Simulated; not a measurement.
# CuS, HSE06: a self-consistent calculation at fixed positions

Program: an electronic-structure code (development build), plane waves with its own PAW datasets. The cell is a known structure type with other elements put in, at an estimated volume. It was generated, and needn't be a real material.

## Input

Lengths are in Å, energies in eV and positions fractional. Keys for the starting density, mixing and convergence are left out.

```yaml
crystal:
  lattice:
    - [0.0, 2.501181, 2.501181]
    - [2.501181, 0.0, 2.501181]
    - [2.501181, 2.501181, 0.0]
  atoms:
    - { symbol: Cu, position: [0.0, 0.0, 0.0], spin: 1.0 }
    - { symbol: S, position: [0.5, 0.5, 0.5] }
kpoints:
  mp_grid: { grid: [6, 6, 6], shift: [0, 0, 0] }
magnetization:
  spin_polarized: true
scf:
  occupations: { method: fermi_dirac, width: 0.0277 }
hamiltonian:
  pseudopotentials: { kind: paw }
  xc: hse06
basis:
  ecutwfc: 420
```

## Result

- Free energy: -7526.6461 eV per cell, -3763.3231 eV per atom (its zero depends on the PAW datasets)
- Energy extrapolated to zero smearing: -7526.6450 eV per cell
- Valence electrons: 25
- k-points at the start of the run: 16
- Spin: collinear
- Total spin moment of the cell: about 0.5 μB

Electrons near each atom are the smooth valence density's integral over a sphere (radii in Å: Cu 1.40, S 1.32). The spheres may overlap, only waves up to 11 Å⁻¹ are summed, and the values aren't ionic charges. The spin moments are the program's own, from other spheres that don't overlap.

| Atom | Electrons | Spin moment, μB |
|---|---|---|
| Cu 1 | 18.48 | 0.20 |
| S 2 | 5.30 | 0.20 |

Long-wave Fourier components of the smooth valence density, as its integral over the cell times exp(-iG·r), in electrons:

| h k l | d, Å | Re | Im |
|---|---|---|---|
| 0 0 1 | 2.888 | 11.9 | 0.00 |
| 0 1 0 | 2.888 | 11.9 | 0.00 |
| 1 0 0 | 2.888 | 11.9 | 0.00 |
| 1 1 1 | 2.888 | 11.9 | 0.00 |
| 0 1 1 | 2.501 | 15.0 | 0.00 |
| 1 0 1 | 2.501 | 15.0 | 0.00 |
| 1 1 0 | 2.501 | 15.0 | 0.00 |
| 1 2 1 | 1.769 | 10.7 | 0.00 |
| 2 1 1 | 1.769 | 10.7 | 0.00 |
| 0 1 -1 | 1.769 | 10.7 | 0.00 |
| 1 0 -1 | 1.769 | 10.7 | 0.00 |
| 1 1 2 | 1.769 | 10.7 | 0.00 |
| 1 -1 0 | 1.769 | 10.7 | 0.00 |
| 0 1 2 | 1.508 | 8.76 | 0.00 |

This state isn't known to be the ground state.
